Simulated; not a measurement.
# Er2O3FBrCe, a composed functional: a self-consistent calculation at fixed positions

Program: an electronic-structure code (development build), plane waves with its own PAW datasets. The cell is a crystal's, with a point defect. It was generated, and needn't be a real material.

## Input

Lengths are in Å, energies in eV and positions fractional. Keys for the starting density, mixing and convergence are left out.

```yaml
crystal:
  lattice:
    - [3.714057, -0.035132, 0.026674]
    - [-0.035132, 3.789431, 0.004105]
    - [0.063177, 0.009723, 9.086685]
  atoms:
    - { symbol: Er, position: [0.454953, 0.497153, 0.729425] }
    - { symbol: Er, position: [0.453972, 0.526601, 0.25259] }
    - { symbol: O, position: [0.533829, 0.016734, 0.856282] }
    - { symbol: O, position: [0.03396, 0.540168, 0.889029] }
    - { symbol: F, position: [0.533502, 0.00158, 0.152148] }
    - { symbol: O, position: [0.011717, 0.517694, 0.126351] }
    - { symbol: Br, position: [0.98389, 0.988137, 0.50825] }
    - { symbol: Ce, position: [0.993549, 0.019087, 0.012399] }
kpoints:
  mp_grid: { grid: [5, 5, 2], shift: [0.0, 0.5, 0.0] }
magnetization:
  spin_polarized: false
scf:
  occupations: { method: fermi_dirac }
  lower_state_search: standard
hamiltonian:
  pseudopotentials: { kind: paw }
  xc: { exchange: r2scan, correlation: pbe }
basis:
  ecutwfc: 500
```

## Result

- Free energy: -36099.2372 eV per cell, -4512.4047 eV per atom (its zero depends on the PAW datasets)
- Energy extrapolated to zero smearing: -36098.8491 eV per cell
- Valence electrons: 88
- k-points at the start of the run: 26
- Spin: not polarised

Electrons near each atom are the smooth valence density's integral over a sphere (radii in Å: Er 1.40, O 0.95, F 0.96, Br 1.40, Ce 1.40). The spheres may overlap, only waves up to 11 Å⁻¹ are summed, and the values aren't ionic charges.

| Atom | Electrons |
|---|---|
| Er 1 | 20.18 |
| Er 2 | 20.50 |
| O 3 | 5.79 |
| O 4 | 5.84 |
| F 5 | 6.94 |
| O 6 | 5.93 |
| Br 7 | 6.13 |
| Ce 8 | 9.85 |

Long-wave Fourier components of the smooth valence density, as its integral over the cell times exp(-iG·r), in electrons:

| h k l | d, Å | Re | Im |
|---|---|---|---|
| 0 0 1 | 9.086 | 17.5 | -1.95 |
| 0 0 2 | 4.543 | -25.4 | -6.25 |
| 0 1 0 | 3.789 | -21.5 | 3.29 |
| 1 0 0 | 3.713 | -22.0 | -7.74 |
| 0 1 1 | 3.500 | 6.46 | -0.68 |
| 0 1 -1 | 3.494 | 0.78 | 0.68 |
| 1 0 1 | 3.454 | 5.61 | 1.02 |
| 1 0 -1 | 3.420 | 4.70 | 0.52 |
| 0 0 3 | 3.029 | -7.31 | 1.85 |
| 0 1 2 | 2.913 | 31.2 | -0.45 |
| 0 1 -2 | 2.906 | 31.9 | -3.88 |
| 1 0 2 | 2.895 | 37.3 | 10.2 |
| 1 0 -2 | 2.855 | 37.1 | 4.88 |
| 1 -1 0 | 2.677 | 13.4 | 11.3 |

This state isn't known to be the ground state.
